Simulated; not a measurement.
# S2Cr2, PBEsol: a self-consistent calculation at fixed positions

Program: an electronic-structure code (development build), plane waves with its own PAW datasets. The cell is a known structure type with other elements put in, then strained and with its atoms displaced. It was generated, and needn't be a real material.

## Input

Lengths are in Å, energies in eV and positions fractional. Keys for the starting density, mixing and convergence are left out.

```yaml
crystal:
  lattice:
    - [4.208039, 0.043456, -0.013038]
    - [0.043456, 3.977604, 0.044706]
    - [-0.012153, 0.04167, 3.729238]
  atoms:
    - { symbol: S, position: [0.497699, 0.498742, 0.011184] }
    - { symbol: S, position: [0.020478, 0.000985, 0.993824] }
    - { symbol: Cr, position: [0.032854, 0.521214, 0.488887] }
    - { symbol: Cr, position: [0.499461, 0.000429, 0.480735] }
kpoints:
  mp_grid: { grid: [4, 5, 5], shift: [0.0, 0.0, 0.0] }
magnetization:
  spin_polarized: false
scf:
  occupations: { method: gaussian, width: 0.0777 }
  lower_state_search: "off"
hamiltonian:
  pseudopotentials: { kind: paw }
  xc: pbesol
basis:
  ecutwfc: 420
```

## Result

- Free energy: -8465.5243 eV per cell, -2116.3811 eV per atom (its zero depends on the PAW datasets)
- Energy extrapolated to zero smearing: -8465.5112 eV per cell
- Valence electrons: 40
- k-points at the start of the run: 51
- Spin: not polarised

Electrons near each atom are the smooth valence density's integral over a sphere (radii in Å: S 1.32, Cr 1.40). The spheres may overlap, only waves up to 11 Å⁻¹ are summed, and the values aren't ionic charges.

| Atom | Electrons |
|---|---|
| S 1 | 5.24 |
| S 2 | 5.23 |
| Cr 3 | 13.05 |
| Cr 4 | 13.05 |

Long-wave Fourier components of the smooth valence density, as the integral over the cell of the density times exp(-iG·r), in electrons:

| h k l | d, Å | Re | Im |
|---|---|---|---|
| 1 0 0 | 4.207 | -0.27 | -2.92 |
| 0 1 0 | 3.976 | 0.10 | 1.39 |
| 0 0 1 | 3.728 | -14.1 | -2.16 |
| 1 1 0 | 2.921 | -12.9 | 2.79 |
| 1 -1 0 | 2.860 | -13.3 | 0.32 |
| 1 0 -1 | 2.800 | 0.26 | 0.85 |
| 1 0 1 | 2.781 | 0.01 | 2.31 |
| 0 1 1 | 2.751 | 0.05 | -1.42 |
| 0 1 -1 | 2.690 | -0.11 | -0.95 |
| 1 1 1 | 2.313 | 17.7 | -1.30 |
| 1 -1 -1 | 2.292 | 17.6 | -2.07 |
| 1 1 -1 | 2.286 | 17.0 | -4.04 |
| 1 -1 1 | 2.247 | 17.3 | 0.75 |
| 2 0 0 | 2.104 | 15.2 | -2.96 |

This state isn't known to be the ground state. Spin polarisation was switched off, and a magnetic state may lie much lower.
